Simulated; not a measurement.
# Ge2Nd2Co2, PBE +U: a self-consistent calculation at fixed positions

Program: an electronic-structure code (development build), plane waves with its own PAW datasets. The cell is strained, with displaced atoms. It was generated, and needn't be a real material.

## Input

Lengths are in Å, energies in eV and positions fractional. Keys for the starting density, mixing and convergence are left out.

```yaml
crystal:
  lattice:
    - [4.104965, 0.083843, -0.101632]
    - [0.083843, 4.162873, -0.083311]
    - [-0.166564, -0.136538, 6.648418]
  atoms:
    - { symbol: Ge, position: [0.976263, 0.510689, 0.864403] }
    - { symbol: Ge, position: [0.571411, 0.951666, 0.229024] }
    - { symbol: Nd, position: [0.989464, 0.484951, 0.308404], spin: 3.0 }
    - { symbol: Nd, position: [0.49569, 0.904444, 0.631528], spin: 3.0 }
    - { symbol: Co, position: [0.04404, 0.024169, 0.017744], spin: 3.0 }
    - { symbol: Co, position: [0.568159, 0.481982, 0.994235], spin: 3.0 }
kpoints:
  mp_grid: { grid: [5, 4, 3], shift: [0.5, 0.0, 0.0] }
magnetization:
  spin_polarized: true
scf:
  occupations: { method: cold, width: 0.0178 }
hamiltonian:
  pseudopotentials: { kind: paw }
  xc: pbe
  hubbard:
    projectors: all-electron-ortho-atomic
    sites:
      - { species: Co, l: d, u_eff: 6.62 }
      - { species: Nd, l: f, u_eff: 4.32 }
basis:
  ecutwfc: 420
```

## Result

- Free energy: -33496.4204 eV per cell, -5582.7367 eV per atom (its zero depends on the PAW datasets)
- Energy extrapolated to zero smearing: -33496.4204 eV per cell
- Valence electrons: 90
- k-points at the start of the run: 31
- Spin: collinear
- Total spin moment of the cell: about 6.6 μB

Electrons near each atom are the smooth valence density's integral over a sphere (radii in Å: Ge 1.40, Nd 1.40, Co 1.39). The spheres may overlap, only waves up to 11 Å⁻¹ are summed, and the values aren't ionic charges. The spin moments are the program's own, from other spheres that don't overlap.

| Atom | Electrons | Spin moment, μB |
|---|---|---|
| Ge 1 | 13.89 | -0.02 |
| Ge 2 | 13.40 | -0.03 |
| Nd 3 | 11.81 | 3.00 |
| Nd 4 | 11.54 | 3.08 |
| Co 5 | 16.84 | -1.82 |
| Co 6 | 17.22 | 1.63 |

Long-wave Fourier components of the smooth valence density, as its integral over the cell times exp(-iG·r), in electrons:

| h k l | d, Å | Re | Im |
|---|---|---|---|
| 0 0 1 | 6.638 | 29.7 | -6.61 |
| 0 1 0 | 4.158 | -2.22 | 4.62 |
| 1 0 0 | 4.099 | 1.76 | 9.03 |
| 0 1 -1 | 3.587 | -5.89 | 2.39 |
| 1 0 -1 | 3.566 | 5.45 | 1.24 |
| 0 1 1 | 3.463 | -8.77 | -13.4 |
| 1 0 1 | 3.414 | 12.0 | 6.07 |
| 0 0 2 | 3.319 | 8.50 | 3.24 |
| 1 1 0 | 2.978 | -7.44 | -13.3 |
| 1 -1 0 | 2.864 | -4.57 | 0.01 |
| 1 1 -1 | 2.783 | 17.4 | -9.78 |
| 1 1 1 | 2.655 | 22.7 | -3.35 |
| 0 1 -2 | 2.645 | -6.86 | 16.9 |
| 1 0 -2 | 2.643 | 5.17 | -18.9 |

This state isn't known to be the ground state. An open f shell has many self-consistent states, and a run often ends in a higher one.
